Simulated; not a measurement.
# CsSbF6, r2SCAN: a self-consistent calculation at fixed positions

Program: an electronic-structure code (development build), plane waves with its own PAW datasets. The cell is strained, with displaced atoms. It was generated, and needn't be a real material.

## Input

Lengths are in Å, energies in eV and positions fractional. Keys for the starting density, mixing and convergence are left out.

```yaml
crystal:
  lattice:
    - [4.020829, 2.246316, 2.688316]
    - [-4.140777, 2.54265, 2.614921]
    - [0.196659, -4.754621, 2.623161]
  atoms:
    - { symbol: Cs, position: [0.504179, 0.51192, 0.490009] }
    - { symbol: Sb, position: [0.999898, 0.019034, 0.001977] }
    - { symbol: F, position: [0.197129, 0.277325, 0.909915] }
    - { symbol: F, position: [0.91209, 0.194807, 0.285617] }
    - { symbol: F, position: [0.272497, 0.908933, 0.184275] }
    - { symbol: F, position: [0.813319, 0.719724, 0.083805] }
    - { symbol: F, position: [0.083967, 0.795933, 0.697885] }
    - { symbol: F, position: [0.722545, 0.088734, 0.792976] }
kpoints:
  mp_grid: { grid: [4, 4, 4], shift: [0.5, 0.0, 0.0] }
magnetization:
  spin_polarized: false
scf:
  occupations: { method: fermi_dirac }
  lower_state_search: "off"
hamiltonian:
  pseudopotentials: { kind: paw }
  xc: r2scan
basis:
  ecutwfc: 500
```

## Result

- Free energy: -17047.9925 eV per cell, -2130.9991 eV per atom (its zero depends on the PAW datasets)
- Energy extrapolated to zero smearing: -17047.9925 eV per cell
- Valence electrons: 66
- k-points at the start of the run: 32
- Spin: not polarised

Electrons near each atom are the smooth valence density's integral over a sphere (radii in Å: Cs 1.40, Sb 1.40, F 0.96). The spheres may overlap, only waves up to 11 Å⁻¹ are summed, and the values aren't ionic charges.

| Atom | Electrons |
|---|---|
| Cs 1 | 6.68 |
| Sb 2 | 14.39 |
| F 3 | 6.79 |
| F 4 | 6.83 |
| F 5 | 6.76 |
| F 6 | 6.74 |
| F 7 | 6.73 |
| F 8 | 6.76 |

Long-wave Fourier components of the smooth valence density, as its integral over the cell times exp(-iG·r), in electrons:

| h k l | d, Å | Re | Im |
|---|---|---|---|
| 0 1 0 | 5.338 | 18.5 | -0.65 |
| 0 0 1 | 5.278 | 17.8 | -0.14 |
| 1 0 0 | 5.242 | 19.6 | 0.11 |
| 0 1 -1 | 4.243 | 14.8 | -1.77 |
| 1 -1 0 | 4.072 | 14.8 | 0.93 |
| 1 0 -1 | 3.984 | 14.6 | -0.43 |
| 1 0 1 | 3.501 | 14.3 | -0.85 |
| 1 1 0 | 3.478 | 15.3 | -0.75 |
| 0 1 1 | 3.401 | 14.8 | -1.36 |
| 1 -1 1 | 3.333 | 11.7 | 0.01 |
| 1 1 -1 | 3.264 | 11.2 | -0.58 |
| 1 -1 -1 | 3.126 | 12.3 | 0.90 |
| 0 2 0 | 2.669 | -3.52 | -2.80 |
| 1 1 1 | 2.642 | -17.9 | -2.41 |

This state isn't known to be the ground state.
